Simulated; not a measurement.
# Y4C4I4, a composed functional: a self-consistent calculation at fixed positions

Program: an electronic-structure code (development build), plane waves with its own PAW datasets. The cell is a slab in vacuum. It was generated, and needn't be a real material.

## Input

Lengths are in Å, energies in eV and positions fractional. Keys for the starting density, mixing and convergence are left out.

```yaml
crystal:
  lattice:
    - [4.102676, 0.0, 0.0]
    - [0.539763, 10.341689, 0.0]
    - [0.0, 0.0, 22.86611273]
  atoms:
    - { symbol: "Y", position: [0.009294, 0.882237, 0.4527132] }
    - { symbol: "Y", position: [0.528145, 0.907706, 0.58772695] }
    - { symbol: "Y", position: [0.556631, 0.138655, 0.40538188] }
    - { symbol: "Y", position: [0.074094, 0.161252, 0.53933132] }
    - { symbol: C, position: [0.420844, 0.001534, 0.49178419] }
    - { symbol: C, position: [0.968434, 0.006171, 0.62827088] }
    - { symbol: C, position: [0.105227, 0.042851, 0.37172912] }
    - { symbol: C, position: [0.645289, 0.05566, 0.51173362] }
    - { symbol: I, position: [0.041547, 0.343994, 0.44623714] }
    - { symbol: I, position: [0.582489, 0.375928, 0.59247948] }
    - { symbol: I, position: [0.463725, 0.67794, 0.39881678] }
    - { symbol: I, position: [0.028876, 0.693864, 0.549781] }
kpoints:
  mp_grid: { grid: [5, 2, 1], shift: [0.0, 0.0, 0.0] }
magnetization:
  spin_polarized: false
scf:
  occupations: { method: fermi_dirac }
  lower_state_search: "off"
hamiltonian:
  pseudopotentials: { kind: paw }
  xc:
    exchange: { pbe: { weight: 1.0, kappa: 1.048, mu: 0.2284 } }
    correlation: lyp
efield:
  axis: 3
  dipole_correction: true
  amplitude: 0.249
basis:
  ecutwfc: 420
```

## Result

- Free energy: -46520.5073 eV per cell, -3876.7089 eV per atom (its zero depends on the PAW datasets)
- Energy extrapolated to zero smearing: -46520.3788 eV per cell
- Valence electrons: 128
- k-points at the start of the run: 6
- Spin: not polarised

Electrons near each atom are the smooth valence density's integral over a sphere (radii in Å: Y 1.40, C 1.06, I 1.40). The spheres may overlap, only waves up to 11 Å⁻¹ are summed, and the values aren't ionic charges.

| Atom | Electrons |
|---|---|
| Y 1 | 8.95 |
| Y 2 | 9.00 |
| Y 3 | 8.99 |
| Y 4 | 9.05 |
| C 5 | 4.66 |
| C 6 | 3.33 |
| C 7 | 3.42 |
| C 8 | 4.67 |
| I 9 | 15.21 |
| I 10 | 15.11 |
| I 11 | 15.13 |
| I 12 | 15.18 |

Long-wave Fourier components of the smooth valence density, as its integral over the cell times exp(-iG·r), in electrons:

| h k l | d, Å | Re | Im |
|---|---|---|---|
| 0 0 1 | 22.866 | -112 | -2.06 |
| 0 0 2 | 11.433 | 70.4 | 2.43 |
| 0 1 0 | 10.342 | 9.66 | -1.59 |
| 0 1 1 | 9.423 | -5.95 | 0.84 |
| 0 1 -1 | 9.423 | -10.6 | 2.51 |
| 0 1 2 | 7.670 | 2.98 | -0.56 |
| 0 1 -2 | 7.670 | 7.73 | -3.20 |
| 0 0 3 | 7.622 | -21.3 | -0.58 |
| 0 1 3 | 6.136 | -4.49 | 0.81 |
| 0 1 -3 | 6.136 | -2.95 | 3.32 |
| 0 0 4 | 5.716 | -17.7 | -2.56 |
| 0 2 0 | 5.171 | -12.7 | 2.70 |
| 0 2 1 | 5.043 | 0.12 | 2.34 |
| 0 2 -1 | 5.043 | 24.6 | -8.40 |

This state isn't known to be the ground state.
